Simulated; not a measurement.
# PbNiF6, r2SCAN: a self-consistent calculation at fixed positions

Program: an electronic-structure code (development build), plane waves with its own PAW datasets. The cell matches entry 1527520 of the Crystallography Open Database, at 1.013 times its volume per atom.

## Input

Lengths are in Å, energies in eV and positions fractional. Keys for the starting density, mixing and convergence are left out.

```yaml
crystal:
  lattice:
    - [2.616531, 4.531962, 0.0]
    - [-2.616531, 4.531962, 0.0]
    - [0.0, -3.021305, 4.687327]
  atoms:
    - { symbol: Pb, position: [0.5, 0.5, 0.5] }
    - { symbol: Ni, position: [0.0, 0.0, 0.0] }
    - { symbol: F, position: [0.239, 0.619, 0.76] }
    - { symbol: F, position: [0.902, 0.239, 0.76] }
    - { symbol: F, position: [0.619, 0.902, 0.76] }
    - { symbol: F, position: [0.761, 0.381, 0.24] }
    - { symbol: F, position: [0.098, 0.761, 0.24] }
    - { symbol: F, position: [0.381, 0.098, 0.24] }
kpoints:
  mp_grid: { grid: [4, 4, 4], shift: [0.0, 0.0, 0.5] }
magnetization:
  spin_polarized: false
scf:
  occupations: { method: fermi_dirac }
  lower_state_search: "off"
hamiltonian:
  pseudopotentials: { kind: paw }
  xc: r2scan
basis:
  ecutwfc: 500
```

## Result

- Free energy: -22623.0256 eV per cell, -2827.8782 eV per atom (its zero depends on the PAW datasets)
- Energy extrapolated to zero smearing: -22622.9460 eV per cell
- Valence electrons: 74
- k-points at the start of the run: 12
- Spin: not polarised

Electrons near each atom are the smooth valence density's integral over a sphere (radii in Å: Pb 1.40, Ni 1.38, F 0.96). The spheres may overlap, only waves up to 11 Å⁻¹ are summed, and the values aren't ionic charges.

| Atom | Electrons |
|---|---|
| Pb 1 | 12.02 |
| Ni 2 | 17.70 |
| F 3 | 6.71 |
| F 4 | 6.71 |
| F 5 | 6.71 |
| F 6 | 6.71 |
| F 7 | 6.71 |
| F 8 | 6.71 |

Long-wave Fourier components of the smooth valence density, as its integral over the cell times exp(-iG·r), in electrons:

| h k l | d, Å | Re | Im |
|---|---|---|---|
| 0 0 1 | 4.687 | 7.78 | 0.00 |
| 1 0 0 | 4.314 | 7.40 | 0.00 |
| 1 1 -1 | 4.314 | 7.40 | 0.00 |
| 0 1 0 | 4.314 | 7.40 | 0.00 |
| 1 1 0 | 3.809 | 26.7 | 0.00 |
| 0 1 -1 | 3.809 | 26.7 | 0.00 |
| 1 0 -1 | 3.809 | 26.7 | 0.00 |
| 0 1 1 | 2.778 | 17.1 | 0.00 |
| 1 0 1 | 2.778 | 17.1 | 0.00 |
| 1 1 -2 | 2.778 | 17.1 | 0.00 |
| 1 2 -1 | 2.616 | 4.31 | 0.00 |
| 1 -1 0 | 2.616 | 4.31 | 0.00 |
| 2 1 -1 | 2.616 | 4.31 | 0.00 |
| 1 1 1 | 2.390 | 4.98 | 0.00 |

This state isn't known to be the ground state.
